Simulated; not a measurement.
# Tb3Ge4Cu4, r2SCAN: a self-consistent calculation at fixed positions

Program: an electronic-structure code (development build), plane waves with its own PAW datasets. The cell is strained, with displaced atoms. It was generated, and needn't be a real material.

## Input

Lengths are in Å, energies in eV and positions fractional. Keys for the starting density, mixing and convergence are left out.

```yaml
crystal:
  lattice:
    - [-0.09585, -0.041484, 4.258529]
    - [-0.023889, -6.609446, 0.065572]
    - [6.915311, 3.350546, -2.32112]
  atoms:
    - { symbol: Tb, position: [0.146777, 0.111273, 0.251637] }
    - { symbol: Tb, position: [0.904996, 0.907326, 0.79314] }
    - { symbol: Tb, position: [0.982005, 0.499705, 0.971463] }
    - { symbol: Ge, position: [0.209488, 0.711017, 0.425149] }
    - { symbol: Ge, position: [0.751257, 0.248053, 0.54672] }
    - { symbol: Cu, position: [0.386868, 0.107601, 0.619304] }
    - { symbol: Cu, position: [0.665562, 0.907981, 0.34186] }
    - { symbol: Cu, position: [0.333908, 0.523467, 0.681394] }
    - { symbol: Cu, position: [0.670033, 0.501653, 0.336611] }
    - { symbol: Ge, position: [0.559623, 0.777587, 0.992858] }
    - { symbol: Ge, position: [0.520033, 0.174777, 0.031827] }
kpoints:
  mp_grid: { grid: [5, 3, 3], shift: [0.5, 0.5, 0.0] }
magnetization:
  spin_polarized: false
scf:
  occupations: { method: fermi_dirac }
  lower_state_search: standard
hamiltonian:
  pseudopotentials: { kind: paw }
  xc: r2scan
basis:
  ecutwfc: 500
```

## Result

- Free energy: -73594.1146 eV per cell, -6690.3741 eV per atom (its zero depends on the PAW datasets)
- Energy extrapolated to zero smearing: -73593.9480 eV per cell
- Valence electrons: 189
- k-points at the start of the run: 23
- Spin: not polarised

Electrons near each atom are the smooth valence density's integral over a sphere (radii in Å: Tb 1.40, Ge 1.40, Cu 1.40). The spheres may overlap, only waves up to 11 Å⁻¹ are summed, and the values aren't ionic charges.

| Atom | Electrons |
|---|---|
| Tb 1 | 17.02 |
| Tb 2 | 16.87 |
| Tb 3 | 16.92 |
| Ge 4 | 13.12 |
| Ge 5 | 13.54 |
| Cu 6 | 18.87 |
| Cu 7 | 19.02 |
| Cu 8 | 18.70 |
| Cu 9 | 18.66 |
| Ge 10 | 13.54 |
| Ge 11 | 13.27 |

Long-wave Fourier components of the smooth valence density, as its integral over the cell times exp(-iG·r), in electrons:

| h k l | d, Å | Re | Im |
|---|---|---|---|
| 0 0 1 | 6.850 | -17.0 | -3.57 |
| 0 1 -1 | 5.968 | -4.48 | 12.4 |
| 0 1 0 | 5.937 | 8.26 | 0.62 |
| 1 0 -1 | 4.117 | -2.97 | 3.46 |
| 1 0 0 | 4.012 | -21.3 | 7.79 |
| 0 1 -2 | 3.769 | 24.9 | 0.43 |
| 0 1 1 | 3.745 | -1.05 | 0.80 |
| 1 1 -1 | 3.609 | 8.50 | -9.48 |
| 1 -1 0 | 3.546 | -0.99 | -1.29 |
| 0 0 2 | 3.425 | 0.82 | 11.5 |
| 0 2 -1 | 3.304 | -2.25 | 4.33 |
| 1 1 -2 | 3.250 | -24.1 | -2.37 |
| 1 -1 -1 | 3.194 | 8.01 | 7.07 |
| 1 0 -2 | 3.186 | 22.2 | -9.23 |

This state isn't known to be the ground state.
